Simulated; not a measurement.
# Cr4In2O8, a composed functional: a self-consistent calculation at fixed positions

Program: an electronic-structure code (development build), plane waves with its own PAW datasets. The cell is a known structure type with other elements put in, at an estimated volume. It was generated, and needn't be a real material.

## Input

Lengths are in Å, energies in eV and positions fractional. Keys for the starting density, mixing and convergence are left out.

```yaml
crystal:
  lattice:
    - [0.0, 4.32518039, 4.32518039]
    - [4.32518039, 0.0, 4.32518039]
    - [4.32518039, 4.32518039, 0.0]
  atoms:
    - { symbol: Cr, position: [0.625, 0.625, 0.625] }
    - { symbol: Cr, position: [0.125, 0.625, 0.625] }
    - { symbol: Cr, position: [0.625, 0.625, 0.125] }
    - { symbol: Cr, position: [0.625, 0.125, 0.625] }
    - { symbol: In, position: [0.0, 0.0, 0.0] }
    - { symbol: In, position: [0.25, 0.25, 0.25] }
    - { symbol: O, position: [0.3675, 0.3675, 0.3675] }
    - { symbol: O, position: [0.3525, 0.8825, 0.8825] }
    - { symbol: O, position: [0.3675, 0.3675, 0.8975] }
    - { symbol: O, position: [0.8825, 0.3525, 0.8825] }
    - { symbol: O, position: [0.8975, 0.3675, 0.3675] }
    - { symbol: O, position: [0.8825, 0.8825, 0.8825] }
    - { symbol: O, position: [0.3675, 0.8975, 0.3675] }
    - { symbol: O, position: [0.8825, 0.8825, 0.3525] }
kpoints:
  mp_grid: { grid: [4, 4, 4], shift: [0.0, 0.0, 0.0] }
magnetization:
  spin_polarized: false
scf:
  occupations: { method: fermi_dirac, width: 0.0639 }
  lower_state_search: "off"
hamiltonian:
  pseudopotentials: { kind: paw }
  xc:
    exchange: { pbe: { weight: 1.0, kappa: 0.759, mu: 0.2288 } }
    correlation: pbe
basis:
  ecutwfc: 420
```

## Result

- Free energy: -29258.1565 eV per cell, -2089.8683 eV per atom (its zero depends on the PAW datasets)
- Energy extrapolated to zero smearing: -29258.0706 eV per cell
- Valence electrons: 130
- k-points at the start of the run: 8
- Spin: not polarised

Electrons near each atom are the smooth valence density's integral over a sphere (radii in Å: Cr 1.40, In 1.40, O 0.95). The spheres may overlap, only waves up to 11 Å⁻¹ are summed, and the values aren't ionic charges.

| Atom | Electrons |
|---|---|
| Cr 1 | 13.06 |
| Cr 2 | 13.06 |
| Cr 3 | 13.06 |
| Cr 4 | 13.06 |
| In 5 | 13.89 |
| In 6 | 13.89 |
| O 7 | 5.79 |
| O 8 | 5.79 |
| O 9 | 5.79 |
| O 10 | 5.79 |
| O 11 | 5.79 |
| O 12 | 5.79 |
| O 13 | 5.79 |
| O 14 | 5.79 |

Long-wave Fourier components of the smooth valence density, as its integral over the cell times exp(-iG·r), in electrons:

| h k l | d, Å | Re | Im |
|---|---|---|---|
| 0 0 1 | 4.994 | -4.21 | 4.21 |
| 0 1 0 | 4.994 | -4.21 | 4.21 |
| 1 0 0 | 4.994 | -4.21 | 4.21 |
| 1 1 1 | 4.994 | -4.21 | -4.21 |
| 0 1 -1 | 3.058 | 15.6 | 0.00 |
| 1 0 -1 | 3.058 | 15.6 | 0.00 |
| 1 1 2 | 3.058 | 15.6 | 0.00 |
| 1 2 1 | 3.058 | 15.6 | 0.00 |
| 1 -1 0 | 3.058 | 15.6 | 0.00 |
| 2 1 1 | 3.058 | 15.6 | 0.00 |
| 0 1 2 | 2.608 | 19.1 | 19.1 |
| 0 2 1 | 2.608 | 19.1 | 19.1 |
| 1 0 2 | 2.608 | 19.1 | 19.1 |
| 1 1 -1 | 2.608 | 19.1 | -19.1 |

This state isn't known to be the ground state.
